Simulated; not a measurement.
# Ni2F8W2, PBE: a self-consistent calculation at fixed positions

Program: an electronic-structure code (development build), plane waves with its own PAW datasets. The cell is a slab in vacuum. It was generated, and needn't be a real material.

## Input

Lengths are in Å, energies in eV and positions fractional. Keys for the starting density, mixing and convergence are left out.

```yaml
crystal:
  lattice:
    - [6.007067, 0.0, 0.0]
    - [-0.043932, 5.15032, 0.0]
    - [0.0, 0.0, 13.66038]
  atoms:
    - { symbol: Ni, position: [0.670142, 0.228684, 0.206813] }
    - { symbol: Ni, position: [0.300804, 0.76432, 0.207439] }
    - { symbol: F, position: [0.125594, 0.92101, 0.136259] }
    - { symbol: F, position: [0.103592, 0.598779, 0.311186] }
    - { symbol: F, position: [0.855283, 0.118512, 0.323883] }
    - { symbol: F, position: [0.906771, 0.434044, 0.123912] }
    - { symbol: F, position: [0.390782, 0.383163, 0.127162] }
    - { symbol: F, position: [0.343723, 0.137397, 0.298346] }
    - { symbol: F, position: [0.621903, 0.625013, 0.296483] }
    - { symbol: F, position: [0.643952, 0.84212, 0.129563] }
    - { symbol: W, position: [0.146724, 0.24904, 0.036916] }
    - { symbol: W, position: [0.840614, 0.775067, 0.045414] }
kpoints:
  mp_grid: { grid: [3, 4, 1], shift: [0.5, 0.0, 0.0] }
magnetization:
  spin_polarized: false
scf:
  occupations: { method: fermi_dirac }
  lower_state_search: "off"
hamiltonian:
  pseudopotentials: { kind: paw }
  xc: pbe
basis:
  ecutwfc: 420
```

## Result

- Free energy: -38894.1632 eV per cell, -3241.1803 eV per atom (its zero depends on the PAW datasets)
- Energy extrapolated to zero smearing: -38893.7853 eV per cell
- Valence electrons: 120
- k-points at the start of the run: 7
- Spin: not polarised

Electrons near each atom are the smooth valence density's integral over a sphere (radii in Å: Ni 1.38, F 0.96, W 1.40). The spheres may overlap, only waves up to 11 Å⁻¹ are summed, and the values aren't ionic charges.

| Atom | Electrons |
|---|---|
| Ni 1 | 17.01 |
| Ni 2 | 17.89 |
| F 3 | 6.83 |
| F 4 | 6.49 |
| F 5 | 6.48 |
| F 6 | 6.72 |
| F 7 | 6.68 |
| F 8 | 6.49 |
| F 9 | 6.49 |
| F 10 | 6.89 |
| W 11 | 12.07 |
| W 12 | 12.81 |

Long-wave Fourier components of the smooth valence density, as its integral over the cell times exp(-iG·r), in electrons:

| h k l | d, Å | Re | Im |
|---|---|---|---|
| 0 0 1 | 13.660 | 44.1 | -86.9 |
| 0 0 2 | 6.830 | -29.3 | -37.5 |
| 1 0 0 | 6.007 | 2.15 | -0.36 |
| 1 0 1 | 5.499 | 7.61 | 7.73 |
| 1 0 -1 | 5.499 | 9.03 | -8.13 |
| 0 1 0 | 5.150 | 2.91 | 0.46 |
| 0 1 1 | 4.819 | 2.16 | -0.92 |
| 0 1 -1 | 4.819 | 0.02 | 3.28 |
| 0 0 3 | 4.553 | -4.86 | 2.75 |
| 1 0 2 | 4.511 | 20.9 | 3.79 |
| 1 0 -2 | 4.511 | 21.6 | 0.12 |
| 0 1 2 | 4.112 | 1.95 | -2.23 |
| 0 1 -2 | 4.112 | -4.36 | -0.17 |
| 1 -1 0 | 3.926 | -7.82 | -0.98 |

This state isn't known to be the ground state.
